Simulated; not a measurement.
# Ta2Rb4S8Cu2, PBE: a self-consistent calculation at fixed positions

Program: an electronic-structure code (development build), plane waves with its own PAW datasets. The cell is a slab in vacuum. It was generated, and needn't be a real material.

## Input

Lengths are in Å, energies in eV and positions fractional. Keys for the starting density, mixing and convergence are left out.

```yaml
crystal:
  lattice:
    - [7.51295, 0.0, 0.0]
    - [-3.195416, 14.346543, 0.0]
    - [0.0, 0.0, 21.09936805]
  atoms:
    - { symbol: Ta, position: [0.175671, 0.819716, 0.47725167] }
    - { symbol: Ta, position: [0.615063, 0.363702, 0.52711955] }
    - { symbol: Rb, position: [0.094221, 0.262063, 0.56772044] }
    - { symbol: Rb, position: [0.071518, 0.564049, 0.58187959] }
    - { symbol: Rb, position: [0.71748, 0.92616, 0.43602334] }
    - { symbol: Rb, position: [0.727607, 0.622889, 0.41812041] }
    - { symbol: S, position: [0.364371, 0.713163, 0.48196036] }
    - { symbol: S, position: [0.918244, 0.763578, 0.53864373] }
    - { symbol: S, position: [0.867197, 0.017194, 0.57735367] }
    - { symbol: S, position: [0.337322, 0.961666, 0.51086509] }
    - { symbol: S, position: [0.4262, 0.474412, 0.51613142] }
    - { symbol: S, position: [0.880321, 0.422156, 0.46793792] }
    - { symbol: S, position: [0.918467, 0.163223, 0.42322125] }
    - { symbol: S, position: [0.47466, 0.225104, 0.49212965] }
    - { symbol: Cu, position: [0.07699, 0.912045, 0.57444959] }
    - { symbol: Cu, position: [0.73351, 0.27344, 0.42809039] }
kpoints:
  mp_grid: { grid: [3, 2, 1], shift: [0.5, 0.5, 0.0] }
magnetization:
  spin_polarized: false
scf:
  occupations: { method: fermi_dirac }
hamiltonian:
  pseudopotentials: { kind: paw }
  xc: pbe
basis:
  ecutwfc: 420
efield:
  axis: 3
  dipole_correction: true
  amplitude: 0.068
```

## Result

- Free energy: -53406.1136 eV per cell, -3337.8821 eV per atom (its zero depends on the PAW datasets)
- Energy extrapolated to zero smearing: -53405.8359 eV per cell
- Valence electrons: 148
- k-points at the start of the run: 3
- Spin: not polarised

Electrons near each atom are the smooth valence density's integral over a sphere (radii in Å: Ta 1.40, Rb 1.40, S 1.32, Cu 1.40). The spheres may overlap, only waves up to 11 Å⁻¹ are summed, and the values aren't ionic charges.

| Atom | Electrons |
|---|---|
| Ta 1 | 11.27 |
| Ta 2 | 11.27 |
| Rb 3 | 7.43 |
| Rb 4 | 7.44 |
| Rb 5 | 7.43 |
| Rb 6 | 7.43 |
| S 7 | 5.28 |
| S 8 | 5.35 |
| S 9 | 5.02 |
| S 10 | 5.33 |
| S 11 | 5.24 |
| S 12 | 5.34 |
| S 13 | 5.05 |
| S 14 | 5.41 |
| Cu 15 | 18.42 |
| Cu 16 | 18.45 |

Long-wave Fourier components of the smooth valence density, as its integral over the cell times exp(-iG·r), in electrons:

| h k l | d, Å | Re | Im |
|---|---|---|---|
| 0 0 1 | 21.099 | -136 | 1.05 |
| 0 1 0 | 14.347 | 7.35 | -4.61 |
| 0 1 1 | 11.864 | -13.2 | 8.66 |
| 0 1 -1 | 11.864 | 0.81 | -0.77 |
| 0 0 2 | 10.550 | 105 | -1.71 |
| 0 1 2 | 8.499 | 15.1 | -10.2 |
| 0 1 -2 | 8.499 | -9.07 | 5.95 |
| 1 0 0 | 7.333 | 21.6 | 15.3 |
| 1 -1 0 | 7.194 | -11.7 | -29.2 |
| 0 2 0 | 7.173 | -14.9 | 34.6 |
| 0 0 3 | 7.033 | -62.2 | 1.75 |
| 1 0 1 | 6.927 | 0.10 | -0.34 |
| 1 0 -1 | 6.927 | -35.5 | -25.0 |
| 1 -1 1 | 6.809 | 16.3 | 39.0 |

This state isn't known to be the ground state.
